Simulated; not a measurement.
# Tb2S4Rb2, PBE +U: a self-consistent calculation at fixed positions

Program: an electronic-structure code (development build), plane waves with its own PAW datasets. The cell is strained, with displaced atoms. It was generated, and needn't be a real material.

## Input

Lengths are in Å, energies in eV and positions fractional. Keys for the starting density, mixing and convergence are left out.

```yaml
crystal:
  lattice:
    - [6.075967, 3.560151, 0.016919]
    - [-1.984335, 3.489159, -0.001079]
    - [2.042139, 1.194094, 7.501885]
  atoms:
    - { symbol: Tb, position: [0.992024, 0.495409, 0.511301] }
    - { symbol: Tb, position: [0.504212, 0.013002, 0.497048] }
    - { symbol: S, position: [0.262269, 0.479381, 0.69755] }
    - { symbol: S, position: [0.786976, 0.005321, 0.692778] }
    - { symbol: S, position: [0.240476, 0.99213, 0.305538] }
    - { symbol: S, position: [0.717484, 0.494208, 0.318237] }
    - { symbol: Rb, position: [0.006477, 0.000296, 0.998473] }
    - { symbol: Rb, position: [0.511288, 0.48657, 0.997794] }
kpoints:
  mp_grid: { grid: [3, 5, 3], shift: [0.0, 0.5, 0.5] }
magnetization:
  spin_polarized: true
scf:
  occupations: { method: fermi_dirac }
hamiltonian:
  pseudopotentials: { kind: paw }
  xc: pbe
  hubbard:
    projectors: all-electron-ortho-atomic
    sites: [{ species: Tb, l: f, u_eff: 4.62 }]
basis:
  ecutwfc: 420
```

## Result

- Free energy: -30044.2689 eV per cell, -3755.5336 eV per atom (its zero depends on the PAW datasets)
- Energy extrapolated to zero smearing: -30044.2689 eV per cell
- Valence electrons: 80
- k-points at the start of the run: 23
- Spin: collinear
- Total spin moment of the cell: about 0.0 μB

Electrons near each atom are the smooth valence density's integral over a sphere (radii in Å: Tb 1.40, S 1.32, Rb 1.40). The spheres may overlap, only waves up to 11 Å⁻¹ are summed, and the values aren't ionic charges. The spin moments are the program's own, from other spheres that don't overlap.

| Atom | Electrons | Spin moment, μB |
|---|---|---|
| Tb 1 | 16.71 | -5.95 |
| Tb 2 | 16.72 | 5.95 |
| S 3 | 5.41 | -0.01 |
| S 4 | 5.46 | 0.01 |
| S 5 | 5.39 | 0.01 |
| S 6 | 5.46 | -0.01 |
| Rb 7 | 7.49 | 0.00 |
| Rb 8 | 7.49 | 0.00 |

Long-wave Fourier components of the smooth valence density, as its integral over the cell times exp(-iG·r), in electrons:

| h k l | d, Å | Re | Im |
|---|---|---|---|
| 0 0 1 | 7.496 | -26.5 | 1.24 |
| 1 0 0 | 6.710 | 0.05 | 1.21 |
| 1 0 1 | 5.981 | -0.03 | 1.35 |
| 1 0 -1 | 4.383 | 0.21 | -3.73 |
| 0 1 0 | 4.014 | 0.01 | -2.63 |
| 1 0 2 | 3.799 | -0.41 | -1.41 |
| 0 0 2 | 3.748 | 26.0 | -0.67 |
| 0 1 -1 | 3.539 | -0.42 | 2.48 |
| 0 1 1 | 3.538 | 0.77 | -0.12 |
| 2 0 1 | 3.481 | -14.4 | -0.95 |
| 1 1 0 | 3.464 | -13.4 | 0.23 |
| 1 -1 0 | 3.426 | -13.4 | -2.00 |
| 2 0 0 | 3.355 | 22.0 | -0.20 |
| 1 1 1 | 3.349 | 21.8 | -1.18 |

This state isn't known to be the ground state. An open f shell has many self-consistent states, and a run often ends in a higher one.
